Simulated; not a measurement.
# Cu2La2Se2O2, PBE +U with spin-orbit coupling: a self-consistent calculation at fixed positions

Program: an electronic-structure code (development build), plane waves with its own PAW datasets. The cell is strained, with displaced atoms. It was generated, and needn't be a real material.

## Input

Lengths are in Å, energies in eV and positions fractional. Keys for the starting density, mixing and convergence are left out.

```yaml
crystal:
  lattice:
    - [4.073285, 0.002293, -0.007553]
    - [0.002293, 4.051846, 0.020762]
    - [-0.016337, 0.04491, 8.875775]
  atoms:
    - { symbol: Cu, position: [0.275441, 0.763178, 0.479912], spin: 1, spin_axis: [-0.00184, 0.00506, 0.99999] }
    - { symbol: Cu, position: [0.768845, 0.195314, 0.498688], spin: 1, spin_axis: [-0.00184, 0.00506, 0.99999] }
    - { symbol: La, position: [0.237202, 0.269521, 0.122409] }
    - { symbol: La, position: [0.816621, 0.765886, 0.853407] }
    - { symbol: Se, position: [0.285667, 0.273518, 0.655892] }
    - { symbol: Se, position: [0.725668, 0.771924, 0.313903] }
    - { symbol: O, position: [0.235603, 0.710907, 1.8e-05] }
    - { symbol: O, position: [0.758435, 0.234889, 0.980783] }
kpoints:
  mp_grid: { grid: [5, 5, 2], shift: [0.0, 0.0, 0.0] }
magnetization:
  noncollinear: true
  spin_orbit: true
scf:
  occupations: { method: fermi_dirac }
hamiltonian:
  pseudopotentials: { kind: paw_fr }
  xc: pbe
  hubbard:
    projectors: all-electron-ortho-atomic
    sites: [{ species: Cu, l: d, u: 7.32, j: 0.48 }]
basis:
  ecutwfc: 420
```

## Result

- Free energy: -37844.6911 eV per cell, -4730.5864 eV per atom (its zero depends on the PAW datasets)
- Energy extrapolated to zero smearing: -37844.6911 eV per cell
- Valence electrons: 104
- k-points at the start of the run: 50
- Spin: spinor wavefunctions, with every site's spin moment under 0.01 μB

Electrons near each atom are the smooth valence density's integral over a sphere (radii in Å: Cu 1.40, La 1.40, Se 1.40, O 0.95). The spheres may overlap, only waves up to 11 Å⁻¹ are summed, and the values aren't ionic charges.

| Atom | Electrons |
|---|---|
| Cu 1 | 18.58 |
| Cu 2 | 18.58 |
| La 3 | 8.41 |
| La 4 | 8.38 |
| Se 5 | 15.16 |
| Se 6 | 15.16 |
| O 7 | 5.79 |
| O 8 | 5.73 |

Eigenvalues of the Hubbard occupation matrices (spin and orbital together):

- Cu 1 3d: 0.98 0.98 0.99 0.99 0.99 0.99 0.99 0.99 0.99 0.99
- Cu 2 3d: 0.98 0.98 0.99 0.99 0.99 0.99 0.99 0.99 0.99 0.99

Long-wave Fourier components of the smooth valence density, as its integral over the cell times exp(-iG·r), in electrons:

| h k l | d, Å | Re | Im |
|---|---|---|---|
| 0 0 1 | 8.875 | -26.7 | -2.18 |
| 0 0 2 | 4.438 | 27.6 | 2.75 |
| 1 0 0 | 4.073 | -1.75 | -0.20 |
| 0 1 0 | 4.052 | 5.81 | 0.78 |
| 1 0 -1 | 3.707 | -5.66 | -0.45 |
| 0 1 1 | 3.700 | 8.53 | -1.80 |
| 1 0 1 | 3.697 | 16.2 | 2.08 |
| 0 1 -1 | 3.672 | -22.9 | 2.87 |
| 0 1 2 | 3.007 | -23.2 | -0.36 |
| 1 0 -2 | 3.006 | 24.8 | -5.99 |
| 1 0 2 | 2.995 | -21.1 | -2.34 |
| 0 1 -2 | 2.977 | 32.6 | -8.11 |
| 0 0 3 | 2.958 | -4.98 | 0.45 |
| 1 1 0 | 2.874 | 9.02 | 7.14 |

This state isn't known to be the ground state.
